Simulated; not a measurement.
# Ba2Zn2S2O2, PBE: a self-consistent calculation at fixed positions

Program: an electronic-structure code (development build), plane waves with its own PAW datasets. The cell is strained, with displaced atoms. It was generated, and needn't be a real material.

## Input

Lengths are in Å, energies in eV and positions fractional. Keys for the starting density, mixing and convergence are left out.

```yaml
crystal:
  lattice:
    - [4.044273, 0.001422, 0.000651]
    - [2.01983, -6.56964, -0.001509]
    - [-0.001006, -0.001747, -6.247655]
  atoms:
    - { symbol: Ba, position: [0.385019, 0.202245, 0.775777] }
    - { symbol: Ba, position: [0.606218, 0.786122, 0.242885] }
    - { symbol: Zn, position: [0.126223, 0.806524, 0.735652] }
    - { symbol: Zn, position: [0.911244, 0.159747, 0.238515] }
    - { symbol: S, position: [0.678173, 0.619306, 0.742364] }
    - { symbol: S, position: [0.335762, 0.379527, 0.257122] }
    - { symbol: O, position: [0.029375, 0.007419, 0.995457] }
    - { symbol: O, position: [0.963506, 0.019369, 0.528466] }
kpoints:
  mp_grid: { grid: [5, 3, 3], shift: [0.5, 0.0, 0.0] }
magnetization:
  spin_polarized: false
scf:
  occupations: { method: fermi_dirac }
  lower_state_search: "off"
hamiltonian:
  pseudopotentials: { kind: paw }
  xc: pbe
basis:
  ecutwfc: 420
```

## Result

- Free energy: -21484.9426 eV per cell, -2685.6178 eV per atom (its zero depends on the PAW datasets)
- Energy extrapolated to zero smearing: -21484.9426 eV per cell
- Valence electrons: 68
- k-points at the start of the run: 23
- Spin: not polarised

Electrons near each atom are the smooth valence density's integral over a sphere (radii in Å: Ba 1.40, Zn 1.40, S 1.32, O 0.95). The spheres may overlap, only waves up to 11 Å⁻¹ are summed, and the values aren't ionic charges.

| Atom | Electrons |
|---|---|
| Ba 1 | 7.36 |
| Ba 2 | 7.35 |
| Zn 3 | 11.63 |
| Zn 4 | 11.73 |
| S 5 | 5.38 |
| S 6 | 5.32 |
| O 7 | 5.68 |
| O 8 | 5.63 |

Long-wave Fourier components of the smooth valence density, as the integral over the cell of the density times exp(-iG·r), in electrons:

| h k l | d, Å | Re | Im |
|---|---|---|---|
| 0 1 0 | 6.570 | 17.5 | 0.09 |
| 0 0 1 | 6.248 | 0.93 | 1.11 |
| 0 1 1 | 4.529 | -11.4 | -2.07 |
| 0 1 -1 | 4.526 | 13.0 | -1.34 |
| 1 0 0 | 3.866 | 13.4 | -1.57 |
| 1 1 0 | 3.865 | 17.2 | -1.27 |
| 1 0 -1 | 3.288 | -10.7 | -1.48 |
| 1 0 1 | 3.287 | 9.94 | -1.36 |
| 1 1 -1 | 3.287 | 5.18 | -2.53 |
| 1 1 1 | 3.286 | -6.78 | -1.43 |
| 0 2 0 | 3.285 | -7.46 | -4.35 |
| 0 0 2 | 3.124 | -20.5 | -3.35 |
| 1 -1 0 | 2.973 | 13.1 | 1.46 |
| 1 2 0 | 2.970 | 16.1 | -1.19 |

This state isn't known to be the ground state.
